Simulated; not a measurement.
# Cl8Be2, HSE06: a self-consistent calculation at fixed positions

Program: an electronic-structure code (development build), plane waves with its own PAW datasets. The cell is a known structure type with other elements put in, at an estimated volume. It was generated, and needn't be a real material.

## Input

Lengths are in Å, energies in eV and positions fractional. Keys for the starting density, mixing and convergence are left out.

```yaml
crystal:
  lattice:
    - [-4.03915, 4.03915, 3.642284]
    - [4.03915, -4.03915, 3.642284]
    - [4.03915, 4.03915, -3.642284]
  atoms:
    - { symbol: Cl, position: [0.361, 0.804, 0.557] }
    - { symbol: Cl, position: [0.804, 0.747, 0.443] }
    - { symbol: Cl, position: [0.747, 0.804, 0.943] }
    - { symbol: Cl, position: [0.804, 0.361, 0.057] }
    - { symbol: Cl, position: [0.639, 0.196, 0.443] }
    - { symbol: Cl, position: [0.196, 0.639, 0.943] }
    - { symbol: Cl, position: [0.253, 0.196, 0.057] }
    - { symbol: Cl, position: [0.196, 0.253, 0.557] }
    - { symbol: Be, position: [0.125, 0.875, 0.25] }
    - { symbol: Be, position: [0.875, 0.125, 0.75] }
kpoints:
  mp_grid: { grid: [2, 2, 2], shift: [0, 0, 0] }
magnetization:
  spin_polarized: false
scf:
  occupations: { method: fermi_dirac, width: 0.0178 }
hamiltonian:
  pseudopotentials: { kind: paw }
  xc: hse06
basis:
  ecutwfc: 420
```

## Result

The hybrid ran on the mesh above. Its free energy and density were then corrected to a 4×4×3 mesh, by adding the change that a PBE run showed between the two meshes.

- Free energy: -8824.0242 eV per cell, -882.4024 eV per atom (its zero depends on the PAW datasets)
- Valence electrons: 60
- k-points at the start of the run: 4
- Spin: not polarised

Electrons near each atom are the smooth valence density's integral over a sphere (radii in Å: Cl 1.28, Be 1.31). The spheres may overlap, only waves up to 11 Å⁻¹ are summed, and the values aren't ionic charges.

| Atom | Electrons |
|---|---|
| Cl 1 | 6.00 |
| Cl 2 | 6.00 |
| Cl 3 | 6.00 |
| Cl 4 | 6.00 |
| Cl 5 | 6.00 |
| Cl 6 | 6.00 |
| Cl 7 | 6.00 |
| Cl 8 | 6.00 |
| Be 9 | 0.98 |
| Be 10 | 0.98 |

Long-wave Fourier components of the smooth valence density, as its integral over the cell times exp(-iG·r), in electrons:

| h k l | d, Å | Re | Im |
|---|---|---|---|
| 0 1 0 | 5.410 | 1.56 | 0.00 |
| 0 1 -1 | 5.410 | -1.56 | 0.00 |
| 1 0 0 | 5.410 | 1.56 | 0.00 |
| 1 0 -1 | 5.410 | 1.56 | 0.00 |
| 1 -1 1 | 4.039 | -5.58 | 0.00 |
| 1 -1 -1 | 4.039 | 5.58 | 0.00 |
| 0 1 1 | 3.237 | -8.26 | 0.00 |
| 0 1 -2 | 3.237 | 8.26 | 0.00 |
| 1 0 1 | 3.237 | 8.26 | 0.00 |
| 1 0 -2 | 3.237 | 8.26 | 0.00 |
| 1 -2 0 | 3.237 | 8.26 | 0.00 |
| 1 -2 1 | 3.237 | 8.26 | 0.00 |
| 2 -1 0 | 3.237 | 8.26 | 0.00 |
| 2 -1 -1 | 3.237 | -8.26 | 0.00 |

This state isn't known to be the ground state.
